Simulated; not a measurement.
# F4Au2I2O6Li2, r2SCAN: a self-consistent calculation at fixed positions

Program: an electronic-structure code (development build), plane waves with its own PAW datasets. The cell is a stack of two films. It was generated, and needn't be a real material.

## Input

Lengths are in Å, energies in eV and positions fractional. Keys for the starting density, mixing and convergence are left out.

```yaml
crystal:
  lattice:
    - [5.399802, 0.025562, -0.043333]
    - [0.024814, 5.234017, 0.007657]
    - [-0.070942, 0.012913, 8.835625]
  atoms:
    - { symbol: F, position: [0.4645, 0.097673, 0.083777] }
    - { symbol: F, position: [0.378504, 0.622447, 0.261291] }
    - { symbol: F, position: [0.868277, 0.527451, 0.091678] }
    - { symbol: F, position: [0.941611, 0.003991, 0.282915] }
    - { symbol: Au, position: [0.150691, 0.825886, 0.106828] }
    - { symbol: Au, position: [0.652408, 0.312652, 0.269294] }
    - { symbol: I, position: [0.240023, 0.778883, 0.849379] }
    - { symbol: I, position: [0.249349, 0.28961, 0.448893] }
    - { symbol: O, position: [0.609098, 0.529754, 0.850409] }
    - { symbol: O, position: [0.936058, 0.048192, 0.848858] }
    - { symbol: O, position: [0.095624, 0.529735, 0.665691] }
    - { symbol: O, position: [0.965943, 0.021534, 0.459629] }
    - { symbol: O, position: [0.594663, 0.534802, 0.463252] }
    - { symbol: O, position: [0.449299, 0.025572, 0.657742] }
    - { symbol: Li, position: [0.762455, 0.804012, 0.66165] }
    - { symbol: Li, position: [0.750469, 0.296598, 0.660353] }
kpoints:
  mp_grid: { grid: [4, 4, 2], shift: [0.0, 0.5, 0.5] }
magnetization:
  spin_polarized: false
scf:
  occupations: { method: fermi_dirac, width: 0.0489 }
  lower_state_search: "off"
hamiltonian:
  pseudopotentials: { kind: paw }
  xc: r2scan
basis:
  ecutwfc: 500
```

## Result

- Free energy: -48417.6263 eV per cell, -3026.1016 eV per atom (its zero depends on the PAW datasets)
- Energy extrapolated to zero smearing: -48417.5802 eV per cell
- Valence electrons: 142
- k-points at the start of the run: 16
- Spin: not polarised

Electrons near each atom are the smooth valence density's integral over a sphere (radii in Å: F 0.96, Au 1.40, I 1.40, O 0.95, Li 1.40). The spheres may overlap, only waves up to 11 Å⁻¹ are summed, and the values aren't ionic charges.

| Atom | Electrons |
|---|---|
| F 1 | 6.64 |
| F 2 | 6.71 |
| F 3 | 6.63 |
| F 4 | 6.70 |
| Au 5 | 17.90 |
| Au 6 | 17.73 |
| I 7 | 14.92 |
| I 8 | 14.84 |
| O 9 | 5.34 |
| O 10 | 5.42 |
| O 11 | 5.45 |
| O 12 | 5.51 |
| O 13 | 5.49 |
| O 14 | 5.41 |
| Li 15 | 2.79 |
| Li 16 | 2.76 |

Long-wave Fourier components of the smooth valence density, as its integral over the cell times exp(-iG·r), in electrons:

| h k l | d, Å | Re | Im |
|---|---|---|---|
| 0 0 1 | 8.835 | 2.46 | -20.2 |
| 1 0 0 | 5.399 | 1.25 | -16.4 |
| 0 1 0 | 5.234 | 0.76 | 1.26 |
| 1 0 -1 | 4.640 | -1.35 | -8.06 |
| 1 0 1 | 4.574 | 13.4 | -0.82 |
| 0 1 1 | 4.509 | -7.70 | 31.2 |
| 0 1 -1 | 4.497 | 24.4 | 24.5 |
| 0 0 2 | 4.417 | -11.5 | 2.47 |
| 1 1 0 | 3.776 | 36.2 | 3.43 |
| 1 -1 0 | 3.740 | -6.70 | -24.5 |
| 1 1 -1 | 3.483 | 9.92 | 12.6 |
| 1 -1 -1 | 3.461 | -14.1 | -13.5 |
| 1 1 1 | 3.461 | 22.4 | -20.3 |
| 1 0 -2 | 3.446 | 6.80 | -8.89 |

This state isn't known to be the ground state.
